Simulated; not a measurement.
# Na2, r2SCAN: a self-consistent calculation at fixed positions

Program: an electronic-structure code (development build), plane waves with its own PAW datasets. The cell matches entry 9011000 of the Crystallography Open Database, at 1.032 times its volume per atom.

## Input

Lengths are in Å, energies in eV and positions fractional. Keys for the starting density, mixing and convergence are left out.

```yaml
crystal:
  lattice:
    - [3.806155, 0.0, 0.0]
    - [-1.903078, 3.296229, 0.0]
    - [0.0, 0.0, 6.217966]
  atoms:
    - { symbol: Na, position: [0.33333, 0.66667, 0.25] }
    - { symbol: Na, position: [0.66666, 0.33333, 0.75] }
kpoints:
  mp_grid: { grid: [6, 6, 3], shift: [0.0, 0.0, 0.5] }
magnetization:
  spin_polarized: false
scf:
  occupations: { method: fermi_dirac, width: 0.0303 }
  lower_state_search: "off"
hamiltonian:
  pseudopotentials: { kind: paw }
  xc: r2scan
basis:
  ecutwfc: 500
```

## Result

- Free energy: -2977.2214 eV per cell, -1488.6107 eV per atom (its zero depends on the PAW datasets)
- Energy extrapolated to zero smearing: -2977.2191 eV per cell
- Valence electrons: 18
- k-points at the start of the run: 14
- Spin: not polarised

Electrons near each atom are the smooth valence density's integral over a sphere (radii in Å: Na 1.40). The spheres may overlap, only waves up to 11 Å⁻¹ are summed, and the values aren't ionic charges.

| Atom | Electrons |
|---|---|
| Na 1 | 8.20 |
| Na 2 | 8.20 |

Long-wave Fourier components of the smooth valence density, as its integral over the cell times exp(-iG·r), in electrons:

| h k l | d, Å | Re | Im |
|---|---|---|---|
| 0 1 0 | 3.296 | -6.84 | 0.00 |
| 1 -1 0 | 3.296 | -6.84 | 0.00 |
| 1 0 0 | 3.296 | -6.84 | 0.00 |
| 0 0 2 | 3.109 | -13.4 | 0.00 |
| 0 1 1 | 2.912 | 11.4 | 0.00 |
| 0 1 -1 | 2.912 | -11.4 | 0.00 |
| 1 0 1 | 2.912 | -11.4 | 0.00 |
| 1 0 -1 | 2.912 | 11.4 | 0.00 |
| 1 -1 1 | 2.912 | 11.4 | 0.00 |
| 1 -1 -1 | 2.912 | -11.4 | 0.00 |
| 0 1 2 | 2.262 | 5.82 | 0.00 |
| 0 1 -2 | 2.262 | 5.82 | 0.00 |
| 1 0 2 | 2.262 | 5.82 | 0.00 |
| 1 0 -2 | 2.262 | 5.82 | 0.00 |

This state isn't known to be the ground state.
